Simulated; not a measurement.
# Cu3As2O8, r2SCAN: a self-consistent calculation at fixed positions

Program: an electronic-structure code (development build), plane waves with its own PAW datasets. The cell is a known structure type with other elements put in, at an estimated volume. It was generated, and needn't be a real material.

## Input

Lengths are in Å, energies in eV and positions fractional. Keys for the starting density, mixing and convergence are left out.

```yaml
crystal:
  lattice:
    - [4.94327248, 0.0, 0.0]
    - [1.96960541, 5.01226434, 0.0]
    - [0.32998797, 1.92058396, 5.98881191]
  atoms:
    - { symbol: Cu, position: [0.0, 0.0, 0.0] }
    - { symbol: Cu, position: [0.29117, 0.24661, 0.30896] }
    - { symbol: Cu, position: [0.70883, 0.75339, 0.69104] }
    - { symbol: As, position: [0.34286, 0.35759, 0.74501] }
    - { symbol: As, position: [0.65714, 0.64241, 0.25499] }
    - { symbol: O, position: [0.8464, 0.3443, 0.3389] }
    - { symbol: O, position: [0.1536, 0.6557, 0.6611] }
    - { symbol: O, position: [0.3324, 0.6515, 0.1695] }
    - { symbol: O, position: [0.6676, 0.3485, 0.8305] }
    - { symbol: O, position: [0.2303, 0.2274, 0.0049] }
    - { symbol: O, position: [0.7697, 0.7726, 0.9951] }
    - { symbol: O, position: [0.3786, 0.1498, 0.6334] }
    - { symbol: O, position: [0.6214, 0.8502, 0.3666] }
kpoints:
  mp_grid: { grid: [4, 4, 3], shift: [0.0, 0.0, 0.0] }
magnetization:
  spin_polarized: false
scf:
  occupations: { method: fermi_dirac }
  lower_state_search: "off"
hamiltonian:
  pseudopotentials: { kind: paw }
  xc: r2scan
basis:
  ecutwfc: 500
```

## Result

- Free energy: -34157.7654 eV per cell, -2627.5204 eV per atom (its zero depends on the PAW datasets)
- Energy extrapolated to zero smearing: -34157.6571 eV per cell
- Valence electrons: 135
- k-points at the start of the run: 26
- Spin: not polarised

Electrons near each atom are the smooth valence density's integral over a sphere (radii in Å: Cu 1.40, As 1.40, O 0.95). The spheres may overlap, only waves up to 11 Å⁻¹ are summed, and the values aren't ionic charges.

| Atom | Electrons |
|---|---|
| Cu 1 | 18.70 |
| Cu 2 | 18.63 |
| Cu 3 | 18.63 |
| As 4 | 18.93 |
| As 5 | 18.93 |
| O 6 | 6.11 |
| O 7 | 6.11 |
| O 8 | 5.80 |
| O 9 | 5.80 |
| O 10 | 5.83 |
| O 11 | 5.83 |
| O 12 | 6.23 |
| O 13 | 6.23 |

Long-wave Fourier components of the smooth valence density, as its integral over the cell times exp(-iG·r), in electrons:

| h k l | d, Å | Re | Im |
|---|---|---|---|
| 0 0 1 | 5.989 | 7.23 | 0.00 |
| 0 1 0 | 4.773 | -2.29 | 0.00 |
| 1 0 0 | 4.591 | -10.7 | 0.00 |
| 0 1 1 | 4.454 | 7.96 | 0.00 |
| 1 1 0 | 4.160 | -28.4 | 0.00 |
| 1 1 1 | 3.804 | 4.04 | 0.00 |
| 1 0 -1 | 3.765 | 25.1 | 0.00 |
| 1 0 1 | 3.533 | 13.4 | 0.00 |
| 0 1 -1 | 3.276 | 19.2 | 0.00 |
| 1 1 -1 | 3.127 | 45.4 | 0.00 |
| 0 0 2 | 2.994 | -27.1 | 0.00 |
| 0 1 2 | 2.979 | 55.4 | 0.00 |
| 1 -1 0 | 2.829 | 57.2 | 0.00 |
| 1 -1 -1 | 2.810 | 9.94 | 0.00 |

This state isn't known to be the ground state.
